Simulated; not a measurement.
# ZrSi2Ru2, r2SCAN: a self-consistent calculation at fixed positions

Program: an electronic-structure code (development build), plane waves with its own PAW datasets. The cell is a known structure type with other elements put in, then strained and with its atoms displaced. It was generated, and needn't be a real material.

## Input

Lengths are in Å, energies in eV and positions fractional. Keys for the starting density, mixing and convergence are left out.

```yaml
crystal:
  lattice:
    - [0.012581, 3.797812, 0.01044]
    - [3.811939, 0.012581, -0.001872]
    - [1.914676, 1.891722, -4.903443]
  atoms:
    - { symbol: Zr, position: [0.031638, 0.998992, 0.005415] }
    - { symbol: Si, position: [0.339957, 0.365602, 0.25796] }
    - { symbol: Si, position: [0.633138, 0.607173, 0.719207] }
    - { symbol: Ru, position: [0.709685, 0.230417, 0.496958] }
    - { symbol: Ru, position: [0.262443, 0.713718, 0.497353] }
kpoints:
  mp_grid: { grid: [5, 5, 4], shift: [0.0, 0.0, 0.5] }
magnetization:
  spin_polarized: false
scf:
  occupations: { method: fermi_dirac }
  lower_state_search: "off"
hamiltonian:
  pseudopotentials: { kind: paw }
  xc: r2scan
basis:
  ecutwfc: 500
```

## Result

- Free energy: -17256.6331 eV per cell, -3451.3266 eV per atom (its zero depends on the PAW datasets)
- Energy extrapolated to zero smearing: -17256.5930 eV per cell
- Valence electrons: 52
- k-points at the start of the run: 50
- Spin: not polarised

Electrons near each atom are the smooth valence density's integral over a sphere (radii in Å: Zr 1.40, Si 1.40, Ru 1.40). The spheres may overlap, only waves up to 11 Å⁻¹ are summed, and the values aren't ionic charges.

| Atom | Electrons |
|---|---|
| Zr 1 | 9.92 |
| Si 2 | 4.71 |
| Si 3 | 4.89 |
| Ru 4 | 16.15 |
| Ru 5 | 16.17 |

Long-wave Fourier components of the smooth valence density, as its integral over the cell times exp(-iG·r), in electrons:

| h k l | d, Å | Re | Im |
|---|---|---|---|
| 0 0 1 | 4.908 | -18.1 | -0.82 |
| 0 1 1 | 3.554 | 6.22 | -0.30 |
| 0 1 0 | 3.552 | 3.46 | -0.39 |
| 1 0 0 | 3.548 | 1.22 | -1.92 |
| 1 0 1 | 3.535 | 8.16 | -1.63 |
| 1 1 1 | 2.699 | -10.2 | -5.63 |
| 1 -1 0 | 2.682 | -10.4 | 0.47 |
| 1 0 -1 | 2.486 | 8.12 | -0.56 |
| 0 1 2 | 2.484 | 4.76 | -0.22 |
| 0 1 -1 | 2.481 | 6.31 | 0.32 |
| 1 0 2 | 2.472 | 2.61 | -1.32 |
| 0 0 2 | 2.454 | 19.0 | 0.08 |
| 1 1 0 | 2.368 | 18.3 | 3.05 |
| 1 1 2 | 2.362 | 17.9 | 3.21 |

This state isn't known to be the ground state.
